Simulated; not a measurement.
# Ni2F6Tl2, PBE +U: a self-consistent calculation at fixed positions

Program: an electronic-structure code (development build), plane waves with its own PAW datasets. The cell is a known structure type with other elements put in, at an estimated volume. It was generated, and needn't be a real material.

## Input

Lengths are in Å, energies in eV and positions fractional. Keys for the starting density, mixing and convergence are left out.

```yaml
crystal:
  lattice:
    - [0.0, 4.05069432, 4.05069432]
    - [4.05069432, 0.0, 4.05069432]
    - [4.05069432, 4.05069432, 0.0]
  atoms:
    - { symbol: Ni, position: [0.0, 0.0, 0.0], spin: 2.0 }
    - { symbol: Ni, position: [0.5, 0.5, 0.5], spin: 2.0 }
    - { symbol: F, position: [0.75, 0.25, 0.25] }
    - { symbol: F, position: [0.25, 0.75, 0.75] }
    - { symbol: F, position: [0.25, 0.75, 0.25] }
    - { symbol: F, position: [0.75, 0.25, 0.75] }
    - { symbol: F, position: [0.25, 0.25, 0.75] }
    - { symbol: F, position: [0.75, 0.75, 0.25] }
    - { symbol: Tl, position: [0.25, 0.25, 0.25] }
    - { symbol: Tl, position: [0.75, 0.75, 0.75] }
kpoints:
  mp_grid: { grid: [4, 4, 4], shift: [0.0, 0.0, 0.0] }
magnetization:
  spin_polarized: true
scf:
  occupations: { method: fermi_dirac, width: 0.0436 }
  lower_state_search: full
hamiltonian:
  pseudopotentials: { kind: paw }
  xc: pbe
  hubbard:
    projectors: all-electron-ortho-atomic
    sites: [{ species: Ni, l: d, u_eff: 5.44 }]
basis:
  ecutwfc: 420
```

## Result

- Free energy: -39417.0190 eV per cell, -3941.7019 eV per atom (its zero depends on the PAW datasets)
- Energy extrapolated to zero smearing: -39417.0190 eV per cell
- Valence electrons: 104
- k-points at the start of the run: 36 (the crystal's symmetry wasn't imposed)
- Spin: collinear
- Total spin moment of the cell: about 0.0 μB

Electrons near each atom are the smooth valence density's integral over a sphere (radii in Å: Ni 1.38, F 0.96, Tl 1.40). The spheres may overlap, only waves up to 11 Å⁻¹ are summed, and the values aren't ionic charges. The spin moments are the program's own, from other spheres that don't overlap.

| Atom | Electrons | Spin moment, μB |
|---|---|---|
| Ni 1 | 17.49 | -1.73 |
| Ni 2 | 17.49 | 1.73 |
| F 3 | 6.72 | 0.00 |
| F 4 | 6.72 | 0.00 |
| F 5 | 6.72 | 0.00 |
| F 6 | 6.72 | 0.00 |
| F 7 | 6.72 | 0.00 |
| F 8 | 6.72 | 0.00 |
| Tl 9 | 11.18 | 0.00 |
| Tl 10 | 11.18 | 0.00 |

Long-wave Fourier components of the smooth valence density, as its integral over the cell times exp(-iG·r), in electrons:

| h k l | d, Å | Re | Im |
|---|---|---|---|
| 0 1 1 | 4.051 | 24.4 | 0.00 |
| 1 0 1 | 4.051 | 24.4 | 0.00 |
| 1 1 0 | 4.051 | 24.4 | 0.00 |
| 0 1 -1 | 2.864 | 28.7 | 0.00 |
| 1 0 -1 | 2.864 | 28.7 | 0.00 |
| 1 1 2 | 2.864 | 28.7 | 0.00 |
| 1 2 1 | 2.864 | 28.7 | 0.00 |
| 1 -1 0 | 2.864 | 28.7 | 0.00 |
| 2 1 1 | 2.864 | 28.7 | 0.00 |
| 0 0 2 | 2.339 | -14.5 | 0.00 |
| 0 2 0 | 2.339 | -14.5 | 0.00 |
| 2 0 0 | 2.339 | -14.5 | 0.00 |
| 2 2 2 | 2.339 | -14.5 | 0.00 |
| 0 2 2 | 2.025 | 53.3 | 0.00 |

This state isn't known to be the ground state.
